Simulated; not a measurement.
# Te2Os2Sc5, PBEsol: a self-consistent calculation at fixed positions

Program: an electronic-structure code (development build), plane waves with its own PAW datasets. The cell is a crystal's, with a point defect. It was generated, and needn't be a real material.

## Input

Lengths are in Å, energies in eV and positions fractional. Keys for the starting density, mixing and convergence are left out.

```yaml
crystal:
  lattice:
    - [7.205541, -0.052271, 0.001917]
    - [-3.648039, 6.404891, 0.096]
    - [0.000971, 0.056721, 3.721035]
  atoms:
    - { symbol: Te, position: [0.330755, 0.666287, 0.997121] }
    - { symbol: Te, position: [0.66767, 0.346824, 0.996794] }
    - { symbol: Os, position: [0.000571, 0.01712, 0.505861] }
    - { symbol: Os, position: [0.601509, 0.001527, 0.499905] }
    - { symbol: Sc, position: [0.403621, 0.391466, 0.504382] }
    - { symbol: Sc, position: [2.8e-05, 0.602109, 0.510741] }
    - { symbol: Sc, position: [0.243454, 0.007221, 0.028263] }
    - { symbol: Sc, position: [0.773559, 0.779728, 0.020719] }
    - { symbol: Sc, position: [0.98264, 0.241086, 0.955132] }
kpoints:
  mp_grid: { grid: [3, 3, 5], shift: [0.0, 0.0, 0.0] }
magnetization:
  spin_polarized: false
scf:
  occupations: { method: methfessel_paxton, width: 0.0975 }
  lower_state_search: "off"
hamiltonian:
  pseudopotentials: { kind: paw }
  xc: pbesol
basis:
  ecutwfc: 420
```

## Result

- Free energy: -46864.6074 eV per cell, -5207.1786 eV per atom (its zero depends on the PAW datasets)
- Energy extrapolated to zero smearing: -46864.6056 eV per cell
- Valence electrons: 119
- k-points at the start of the run: 23
- Spin: not polarised

Electrons near each atom are the smooth valence density's integral over a sphere (radii in Å: Te 1.40, Os 1.40, Sc 1.40). The spheres may overlap, only waves up to 11 Å⁻¹ are summed, and the values aren't ionic charges.

| Atom | Electrons |
|---|---|
| Te 1 | 14.35 |
| Te 2 | 14.43 |
| Os 3 | 15.25 |
| Os 4 | 14.61 |
| Sc 5 | 9.73 |
| Sc 6 | 9.72 |
| Sc 7 | 9.94 |
| Sc 8 | 9.99 |
| Sc 9 | 10.02 |

Long-wave Fourier components of the smooth valence density, as its integral over the cell times exp(-iG·r), in electrons:

| h k l | d, Å | Re | Im |
|---|---|---|---|
| 0 1 0 | 6.376 | 9.95 | -1.92 |
| 1 -1 0 | 6.312 | 1.23 | 3.05 |
| 1 0 0 | 6.235 | 2.12 | 3.74 |
| 0 0 1 | 3.720 | 7.06 | 1.35 |
| 1 -2 0 | 3.684 | 15.5 | 8.17 |
| 1 1 0 | 3.638 | 14.2 | 3.77 |
| 2 -1 0 | 3.603 | 15.7 | -2.55 |
| 0 1 1 | 3.256 | -8.88 | 0.01 |
| 1 -1 -1 | 3.225 | -2.95 | -1.41 |
| 1 0 1 | 3.217 | -5.61 | 0.93 |
| 0 2 0 | 3.188 | 7.89 | -0.38 |
| 1 -1 1 | 3.185 | -8.30 | -3.55 |
| 1 0 -1 | 3.173 | -4.66 | -3.40 |
| 0 1 -1 | 3.171 | -13.7 | 3.18 |

This state isn't known to be the ground state.
